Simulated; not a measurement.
# GeSe, r2SCAN: a self-consistent calculation at fixed positions

Program: an electronic-structure code (development build), plane waves with its own PAW datasets. The cell is disordered. It was generated, and needn't be a real material.

## Input

Lengths are in Å, energies in eV and positions fractional. Keys for the starting density, mixing and convergence are left out.

```yaml
crystal:
  lattice:
    - [3.492792, -0.491495, -0.612611]
    - [-0.323056, 3.552997, 0.117127]
    - [0.94256, 0.877214, 3.607797]
  atoms:
    - { symbol: Ge, position: [0.60779, 0.145983, 0.874685] }
    - { symbol: Se, position: [0.045205, 0.849659, 0.435048] }
kpoints:
  mp_grid: { grid: [5, 5, 5], shift: [0.5, 0.5, 0.5] }
magnetization:
  spin_polarized: false
scf:
  occupations: { method: fermi_dirac, width: 0.108 }
  lower_state_search: "off"
hamiltonian:
  pseudopotentials: { kind: paw }
  xc: r2scan
basis:
  ecutwfc: 500
```

## Result

- Free energy: -9780.8254 eV per cell, -4890.4127 eV per atom (its zero depends on the PAW datasets)
- Energy extrapolated to zero smearing: -9780.8172 eV per cell
- Valence electrons: 30
- k-points at the start of the run: 63
- Spin: not polarised

Electrons near each atom are the smooth valence density's integral over a sphere (radii in Å: Ge 1.40, Se 1.40). The spheres may overlap, only waves up to 11 Å⁻¹ are summed, and the values aren't ionic charges.

| Atom | Electrons |
|---|---|
| Ge 1 | 12.52 |
| Se 2 | 14.94 |

Long-wave Fourier components of the smooth valence density, as the integral over the cell of the density times exp(-iG·r), in electrons:

| h k l | d, Å | Re | Im |
|---|---|---|---|
| 0 0 1 | 3.700 | -3.77 | 2.66 |
| 1 0 0 | 3.463 | 3.35 | 3.15 |
| 0 1 0 | 3.359 | 13.0 | 1.36 |
| 0 1 1 | 2.878 | 6.99 | -11.6 |
| 1 -1 0 | 2.782 | -5.45 | -11.9 |
| 1 0 1 | 2.677 | -18.9 | -2.23 |
| 1 0 -1 | 2.402 | -7.97 | 14.2 |
| 1 -1 -1 | 2.370 | -6.49 | 13.3 |
| 0 1 -1 | 2.221 | -8.43 | -12.2 |
| 1 1 0 | 2.157 | 6.77 | 12.9 |
| 1 -1 1 | 2.102 | -9.44 | -0.58 |
| 1 1 1 | 2.085 | -9.08 | -1.59 |
| 0 0 2 | 1.850 | 4.86 | 12.0 |
| 0 1 2 | 1.829 | 4.05 | 11.0 |

This state isn't known to be the ground state.
